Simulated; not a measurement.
# Tl3Pt3, a composed functional: a self-consistent calculation at fixed positions

Program: an electronic-structure code (development build), plane waves with its own PAW datasets. The cell matches entry 1523143 of the Crystallography Open Database, at 1.033 times its volume per atom.

## Input

Lengths are in Å, energies in eV and positions fractional. Keys for the starting density, mixing and convergence are left out.

```yaml
crystal:
  lattice:
    - [2.832855, 4.906646, 0.0]
    - [-2.832855, 4.906646, 0.0]
    - [0.0, 0.0, 4.689247]
  atoms:
    - { symbol: Tl, position: [0.5, 0.5, 0.0] }
    - { symbol: Tl, position: [0.5, 0.0, 0.0] }
    - { symbol: Tl, position: [0.0, 0.5, 0.0] }
    - { symbol: Pt, position: [0.0, 0.0, 0.0] }
    - { symbol: Pt, position: [0.3333, 0.3334, 0.5] }
    - { symbol: Pt, position: [0.6666, 0.6667, 0.5] }
kpoints:
  mp_grid: { grid: [2, 2, 2], shift: [0, 0, 0] }
magnetization:
  spin_polarized: false
scf:
  occupations: { method: gaussian, width: 0.0314 }
hamiltonian:
  pseudopotentials: { kind: paw }
  xc:
    exchange: pbe
    correlation: pbe
    exx: { coeff: 0.444, omega: 0.197 }
basis:
  ecutwfc: 420
```

## Result

The hybrid ran on the mesh above. Its free energy and density were then corrected to a 4×4×4 mesh, by adding the change that a PBE run showed between the two meshes.

- Free energy: -71929.1445 eV per cell, -11988.1908 eV per atom (its zero depends on the PAW datasets)
- Valence electrons: 93
- k-points at the start of the run: 6
- Spin: not polarised

Electrons near each atom are the smooth valence density's integral over a sphere (radii in Å: Tl 1.40, Pt 1.40). The spheres may overlap, only waves up to 11 Å⁻¹ are summed, and the values aren't ionic charges.

| Atom | Electrons |
|---|---|
| Tl 1 | 11.51 |
| Tl 2 | 11.50 |
| Tl 3 | 11.50 |
| Pt 4 | 16.95 |
| Pt 5 | 16.93 |
| Pt 6 | 16.93 |

Long-wave Fourier components of the smooth valence density, as its integral over the cell times exp(-iG·r), in electrons:

| h k l | d, Å | Re | Im |
|---|---|---|---|
| 0 1 0 | 4.907 | -9.86 | 0.00 |
| 1 0 0 | 4.907 | -9.86 | 0.00 |
| 1 1 0 | 4.907 | -9.85 | 0.00 |
| 0 0 1 | 4.689 | 14.5 | 0.00 |
| 0 1 1 | 3.390 | 16.4 | 0.00 |
| 0 1 -1 | 3.390 | 16.4 | 0.00 |
| 1 0 1 | 3.390 | 16.4 | 0.00 |
| 1 0 -1 | 3.390 | 16.4 | 0.00 |
| 1 1 1 | 3.390 | 16.4 | 0.00 |
| 1 1 -1 | 3.390 | 16.4 | 0.00 |
| 1 -1 0 | 2.833 | 24.6 | 0.01 |
| 1 2 0 | 2.833 | 24.6 | -0.01 |
| 2 1 0 | 2.833 | 24.6 | 0.01 |
| 0 2 0 | 2.453 | 16.1 | 0.01 |

This state isn't known to be the ground state.
